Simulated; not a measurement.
# La4Sb4Au4, PBE: a self-consistent calculation at fixed positions

Program: an electronic-structure code (development build), plane waves with its own PAW datasets. The cell is a slab in vacuum. It was generated, and needn't be a real material.

## Input

Lengths are in Å, energies in eV and positions fractional. Keys for the starting density, mixing and convergence are left out.

```yaml
crystal:
  lattice:
    - [4.562232, 0.0, 0.0]
    - [-0.182897, 17.463344, 0.0]
    - [0.0, 0.0, 19.70487267]
  atoms:
    - { symbol: La, position: [0.604362, 0.01102, 0.561073] }
    - { symbol: La, position: [0.612218, 0.505861, 0.56863462] }
    - { symbol: Sb, position: [0.102795, 0.119959, 0.49911156] }
    - { symbol: Sb, position: [0.573676, 0.61012, 0.43460825] }
    - { symbol: Sb, position: [0.1106, 0.389037, 0.49645763] }
    - { symbol: Sb, position: [0.584057, 0.888121, 0.43560495] }
    - { symbol: Au, position: [0.092432, 0.666704, 0.49515004] }
    - { symbol: Au, position: [0.618894, 0.158705, 0.43136539] }
    - { symbol: Au, position: [0.099266, 0.851389, 0.50072583] }
    - { symbol: Au, position: [0.550314, 0.348512, 0.43337985] }
    - { symbol: La, position: [0.597648, 0.26147, 0.55858588] }
    - { symbol: La, position: [0.593836, 0.761532, 0.55998025] }
kpoints:
  mp_grid: { grid: [4, 1, 1], shift: [0.0, 0.5, 0.0] }
magnetization:
  spin_polarized: false
scf:
  occupations: { method: cold, width: 0.0415 }
  lower_state_search: "off"
hamiltonian:
  pseudopotentials: { kind: paw }
  xc: pbe
efield:
  axis: 3
  dipole_correction: true
basis:
  ecutwfc: 420
```

## Result

- Free energy: -103534.8065 eV per cell, -8627.9005 eV per atom (its zero depends on the PAW datasets)
- Energy extrapolated to zero smearing: -103534.8052 eV per cell
- Valence electrons: 180
- k-points at the start of the run: 3
- Spin: not polarised

Electrons near each atom are the smooth valence density's integral over a sphere (radii in Å: La 1.40, Sb 1.40, Au 1.40). The spheres may overlap, only waves up to 11 Å⁻¹ are summed, and the values aren't ionic charges.

| Atom | Electrons |
|---|---|
| La 1 | 8.15 |
| La 2 | 8.14 |
| Sb 3 | 13.16 |
| Sb 4 | 13.05 |
| Sb 5 | 13.20 |
| Sb 6 | 13.10 |
| Au 7 | 17.82 |
| Au 8 | 17.76 |
| Au 9 | 17.89 |
| Au 10 | 17.85 |
| La 11 | 8.16 |
| La 12 | 8.20 |

Long-wave Fourier components of the smooth valence density, as its integral over the cell times exp(-iG·r), in electrons:

| h k l | d, Å | Re | Im |
|---|---|---|---|
| 0 0 1 | 19.705 | -168 | -12.1 |
| 0 1 0 | 17.463 | 0.41 | -0.66 |
| 0 1 1 | 13.069 | -5.66 | -0.17 |
| 0 1 -1 | 13.069 | 4.38 | -0.86 |
| 0 0 2 | 9.852 | 136 | 22.3 |
| 0 2 0 | 8.732 | -19.2 | 2.81 |
| 0 1 2 | 8.581 | 9.97 | 2.83 |
| 0 1 -2 | 8.581 | -7.53 | 4.61 |
| 0 2 1 | 7.983 | 17.8 | 1.51 |
| 0 2 -1 | 7.983 | 19.0 | -7.11 |
| 0 0 3 | 6.568 | -93.4 | -28.5 |
| 0 2 2 | 6.535 | -15.3 | -4.61 |
| 0 2 -2 | 6.535 | -17.2 | 10.1 |
| 0 1 3 | 6.148 | -12.2 | -6.39 |

This state isn't known to be the ground state.
